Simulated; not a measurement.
# PtCoF6, PBE +U: a self-consistent calculation at fixed positions

Program: an electronic-structure code (development build), plane waves with its own PAW datasets. The cell is strained, with displaced atoms. It was generated, and needn't be a real material.

## Input

Lengths are in Å, energies in eV and positions fractional. Keys for the starting density, mixing and convergence are left out.

```yaml
crystal:
  lattice:
    - [5.161623, -0.012836, -0.034181]
    - [-2.591928, 4.428681, 0.050934]
    - [-0.024058, -2.912193, 4.421155]
  atoms:
    - { symbol: Pt, position: [0.971292, 0.954556, 0.999072] }
    - { symbol: Co, position: [0.493632, 0.995211, 0.446089] }
    - { symbol: F, position: [0.241682, 0.870075, 0.755653] }
    - { symbol: F, position: [0.856529, 0.114057, 0.787631] }
    - { symbol: F, position: [0.645312, 0.521624, 0.755947] }
    - { symbol: F, position: [0.729919, 0.063228, 0.203142] }
    - { symbol: F, position: [0.110212, 0.866828, 0.244057] }
    - { symbol: F, position: [0.356877, 0.455132, 0.218238] }
kpoints:
  mp_grid: { grid: [4, 5, 4], shift: [0.0, 0.0, 0.5] }
magnetization:
  spin_polarized: true
scf:
  occupations: { method: gaussian, width: 0.0292 }
hamiltonian:
  pseudopotentials: { kind: paw }
  xc: pbe
  hubbard:
    projectors: atomic
    sites: [{ species: Co, l: d, u: 3.03, j: 0.57 }]
basis:
  ecutwfc: 420
```

## Result

- Free energy: -22491.8481 eV per cell, -2811.4810 eV per atom (its zero depends on the PAW datasets)
- Energy extrapolated to zero smearing: -22491.8481 eV per cell
- Valence electrons: 77
- k-points at the start of the run: 40
- Spin: collinear
- Total spin moment of the cell: about 3.0 μB

Electrons near each atom are the smooth valence density's integral over a sphere (radii in Å: Pt 1.40, Co 1.39, F 0.96). The spheres may overlap, only waves up to 11 Å⁻¹ are summed, and the values aren't ionic charges. The spin moments are the program's own, from other spheres that don't overlap.

| Atom | Electrons | Spin moment, μB |
|---|---|---|
| Pt 1 | 18.65 | 0.03 |
| Co 2 | 16.61 | 2.44 |
| F 3 | 6.70 | 0.02 |
| F 4 | 6.75 | 0.02 |
| F 5 | 6.93 | 0.02 |
| F 6 | 6.90 | 0.04 |
| F 7 | 6.87 | 0.04 |
| F 8 | 6.72 | 0.03 |

Eigenvalues of the Hubbard occupation matrices (spin up; spin down):

- Co 2 3d: 0.99 0.99 1.00 1.00 1.00; 0.08 0.14 0.17 0.99 0.99

Long-wave Fourier components of the smooth valence density, as the integral over the cell of the density times exp(-iG·r), in electrons:

| h k l | d, Å | Re | Im |
|---|---|---|---|
| 0 0 1 | 4.443 | 5.45 | -4.39 |
| 1 -1 0 | 4.261 | 1.29 | -1.38 |
| 1 0 0 | 4.215 | -0.43 | 2.65 |
| 0 1 -1 | 4.177 | 1.81 | 7.27 |
| 0 1 0 | 3.712 | 31.7 | 5.57 |
| 1 0 -1 | 3.706 | 31.0 | -0.20 |
| 1 -1 1 | 3.677 | 29.9 | 4.05 |
| 1 -1 -1 | 2.697 | 16.3 | -0.28 |
| 1 0 1 | 2.662 | 14.9 | 7.55 |
| 0 1 -2 | 2.641 | 13.7 | -7.38 |
| 2 -1 0 | 2.581 | 6.12 | 0.39 |
| 1 -2 1 | 2.565 | 7.22 | 1.19 |
| 1 1 -1 | 2.554 | 5.05 | 0.29 |
| 0 1 1 | 2.299 | -1.74 | -3.68 |

This state isn't known to be the ground state.
